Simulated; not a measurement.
# V2Hf2Ge2, r2SCAN +U: a self-consistent calculation at fixed positions

Program: an electronic-structure code (development build), plane waves with its own PAW datasets. The cell is a known structure type with other elements put in, at an estimated volume. It was generated, and needn't be a real material.

## Input

Lengths are in Å, energies in eV and positions fractional. Keys for the starting density, mixing and convergence are left out.

```yaml
crystal:
  lattice:
    - [3.873363, 0.0, 0.0]
    - [0.0, 3.873363, 0.0]
    - [0.0, 0.0, 7.560134]
  atoms:
    - { symbol: V, position: [0.0, 0.0, 0.0] }
    - { symbol: V, position: [0.5, 0.5, 0.0] }
    - { symbol: Hf, position: [0.5, 0.0, 0.64] }
    - { symbol: Hf, position: [0.0, 0.5, 0.36] }
    - { symbol: Ge, position: [0.5, 0.0, 0.255] }
    - { symbol: Ge, position: [0.0, 0.5, 0.745] }
kpoints:
  mp_grid: { grid: [5, 5, 3], shift: [0.0, 0.0, 0.0] }
magnetization:
  spin_polarized: false
scf:
  occupations: { method: fermi_dirac, width: 0.0243 }
  lower_state_search: "off"
hamiltonian:
  pseudopotentials: { kind: paw }
  xc: r2scan
  hubbard:
    projectors: all-electron-ortho-atomic
    sites: [{ species: V, l: d, u_eff: 1.9 }]
basis:
  ecutwfc: 500
```

## Result

- Free energy: -45905.0354 eV per cell, -7650.8392 eV per atom (its zero depends on the PAW datasets)
- Energy extrapolated to zero smearing: -45905.0323 eV per cell
- Valence electrons: 106
- k-points at the start of the run: 12
- Spin: not polarised

Electrons near each atom are the smooth valence density's integral over a sphere (radii in Å: V 1.40, Hf 1.40, Ge 1.40). The spheres may overlap, only waves up to 11 Å⁻¹ are summed, and the values aren't ionic charges.

| Atom | Electrons |
|---|---|
| V 1 | 12.05 |
| V 2 | 12.05 |
| Hf 3 | 23.74 |
| Hf 4 | 23.74 |
| Ge 5 | 13.23 |
| Ge 6 | 13.23 |

Eigenvalues of the Hubbard occupation matrices (for one spin):

- V 1 3d: 0.23 0.30 0.30 0.48 0.62
- V 2 3d: 0.23 0.30 0.30 0.48 0.62

Long-wave Fourier components of the smooth valence density, as its integral over the cell times exp(-iG·r), in electrons:

| h k l | d, Å | Re | Im |
|---|---|---|---|
| 0 0 1 | 7.560 | -7.57 | 0.00 |
| 0 0 2 | 3.780 | -9.87 | 0.00 |
| 0 1 1 | 3.447 | 0.00 | 8.15 |
| 0 1 -1 | 3.447 | 0.00 | -8.15 |
| 1 0 1 | 3.447 | 0.00 | -8.15 |
| 1 0 -1 | 3.447 | 0.00 | 8.15 |
| 1 1 0 | 2.739 | -35.5 | 0.00 |
| 1 -1 0 | 2.739 | -35.5 | 0.00 |
| 0 1 2 | 2.705 | 0.00 | -30.4 |
| 0 1 -2 | 2.705 | 0.00 | 30.4 |
| 1 0 2 | 2.705 | 0.00 | 30.4 |
| 1 0 -2 | 2.705 | 0.00 | -30.4 |
| 1 1 1 | 2.575 | 34.8 | 0.00 |
| 1 1 -1 | 2.575 | 34.8 | 0.00 |

This state isn't known to be the ground state.
